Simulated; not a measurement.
# RhMn3N, PBE: a self-consistent calculation at fixed positions

Program: an electronic-structure code (development build), plane waves with its own PAW datasets. The cell is strained, with displaced atoms. It was generated, and needn't be a real material.

## Input

Lengths are in Å, energies in eV and positions fractional. Keys for the starting density, mixing and convergence are left out.

```yaml
crystal:
  lattice:
    - [3.945612, 0.02486, -0.097961]
    - [0.02486, 3.881555, -0.038863]
    - [-0.097961, -0.038863, 4.042455]
  atoms:
    - { symbol: Rh, position: [0.025295, 0.035432, 0.067593] }
    - { symbol: Mn, position: [0.977836, 0.574107, 0.50999] }
    - { symbol: Mn, position: [0.520937, 0.981999, 0.513954] }
    - { symbol: Mn, position: [0.515987, 0.456637, 0.051307] }
    - { symbol: "N", position: [0.512202, 0.558206, 0.499068] }
kpoints:
  mp_grid: { grid: [5, 5, 5], shift: [0.5, 0.5, 0.0] }
magnetization:
  spin_polarized: false
scf:
  occupations: { method: fermi_dirac }
  lower_state_search: "off"
hamiltonian:
  pseudopotentials: { kind: paw }
  xc: pbe
basis:
  ecutwfc: 420
```

## Result

- Free energy: -18482.2310 eV per cell, -3696.4462 eV per atom (its zero depends on the PAW datasets)
- Energy extrapolated to zero smearing: -18482.0960 eV per cell
- Valence electrons: 67
- k-points at the start of the run: 63
- Spin: not polarised

Electrons near each atom are the smooth valence density's integral over a sphere (radii in Å: Rh 1.40, Mn 1.40, N 1.02). The spheres may overlap, only waves up to 11 Å⁻¹ are summed, and the values aren't ionic charges.

| Atom | Electrons |
|---|---|
| Rh 1 | 16.19 |
| Mn 2 | 15.02 |
| Mn 3 | 15.45 |
| Mn 4 | 14.89 |
| N 5 | 5.33 |

Long-wave Fourier components of the smooth valence density, as its integral over the cell times exp(-iG·r), in electrons:

| h k l | d, Å | Re | Im |
|---|---|---|---|
| 0 0 1 | 4.038 | -4.70 | -7.46 |
| 1 0 0 | 3.942 | -3.05 | 2.72 |
| 0 1 0 | 3.881 | -1.37 | 2.07 |
| 1 0 -1 | 2.892 | 3.46 | -2.34 |
| 0 1 -1 | 2.825 | 3.97 | -10.7 |
| 1 1 0 | 2.782 | 2.51 | -0.06 |
| 0 1 1 | 2.772 | -0.42 | -11.9 |
| 1 0 1 | 2.754 | 2.15 | -4.53 |
| 1 -1 0 | 2.749 | 4.34 | -5.27 |
| 1 1 -1 | 2.345 | 30.5 | 4.03 |
| 1 -1 -1 | 2.294 | 28.1 | 6.54 |
| 1 -1 1 | 2.251 | 26.3 | -7.30 |
| 1 1 1 | 2.241 | 27.3 | -9.81 |
| 0 0 2 | 2.019 | 27.5 | -11.8 |

This state isn't known to be the ground state.
